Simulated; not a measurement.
# SbCs2F6, RPBE: a self-consistent calculation at fixed positions

Program: an electronic-structure code (development build), plane waves with its own PAW datasets. The cell is a known structure type with other elements put in, at an estimated volume. It was generated, and needn't be a real material.

## Input

Lengths are in Å, energies in eV and positions fractional. Keys for the starting density, mixing and convergence are left out.

```yaml
crystal:
  lattice:
    - [0.0, 4.643963, 4.643963]
    - [4.643963, 0.0, 4.643963]
    - [4.643963, 4.643963, 0.0]
  atoms:
    - { symbol: Sb, position: [0.0, 0.0, 0.0] }
    - { symbol: Cs, position: [0.25, 0.25, 0.25] }
    - { symbol: Cs, position: [0.75, 0.75, 0.75] }
    - { symbol: F, position: [0.8, 0.2, 0.2] }
    - { symbol: F, position: [0.2, 0.8, 0.2] }
    - { symbol: F, position: [0.2, 0.8, 0.8] }
    - { symbol: F, position: [0.8, 0.2, 0.8] }
    - { symbol: F, position: [0.2, 0.2, 0.8] }
    - { symbol: F, position: [0.8, 0.8, 0.2] }
kpoints:
  mp_grid: { grid: [4, 4, 4], shift: [0.0, 0.0, 0.0] }
magnetization:
  spin_polarized: false
scf:
  occupations: { method: gaussian, width: 0.0103 }
  lower_state_search: "off"
hamiltonian:
  pseudopotentials: { kind: paw }
  xc: rpbe
basis:
  ecutwfc: 420
```

## Result

- Free energy: -22719.9708 eV per cell, -2524.4412 eV per atom (its zero depends on the PAW datasets)
- Energy extrapolated to zero smearing: -22719.9705 eV per cell
- Valence electrons: 75
- k-points at the start of the run: 8
- Spin: not polarised

Electrons near each atom are the smooth valence density's integral over a sphere (radii in Å: Sb 1.40, Cs 1.40, F 0.96). The spheres may overlap, only waves up to 11 Å⁻¹ are summed, and the values aren't ionic charges.

| Atom | Electrons |
|---|---|
| Sb 1 | 14.99 |
| Cs 2 | 6.71 |
| Cs 3 | 6.71 |
| F 4 | 6.80 |
| F 5 | 6.80 |
| F 6 | 6.80 |
| F 7 | 6.80 |
| F 8 | 6.80 |
| F 9 | 6.80 |

Long-wave Fourier components of the smooth valence density, as its integral over the cell times exp(-iG·r), in electrons:

| h k l | d, Å | Re | Im |
|---|---|---|---|
| 0 0 1 | 5.362 | 24.1 | 0.00 |
| 0 1 0 | 5.362 | 24.1 | 0.00 |
| 1 0 0 | 5.362 | 24.1 | 0.00 |
| 1 1 1 | 5.362 | 24.1 | 0.00 |
| 0 1 1 | 4.644 | 15.8 | 0.00 |
| 1 0 1 | 4.644 | 15.8 | 0.00 |
| 1 1 0 | 4.644 | 15.8 | 0.00 |
| 0 1 -1 | 3.284 | 9.33 | 0.00 |
| 1 0 -1 | 3.284 | 9.33 | 0.00 |
| 1 1 2 | 3.284 | 9.33 | 0.00 |
| 1 2 1 | 3.284 | 9.33 | 0.00 |
| 1 -1 0 | 3.284 | 9.33 | 0.00 |
| 2 1 1 | 3.284 | 9.33 | 0.00 |
| 1 1 -1 | 2.800 | 6.26 | 0.00 |

This state isn't known to be the ground state.
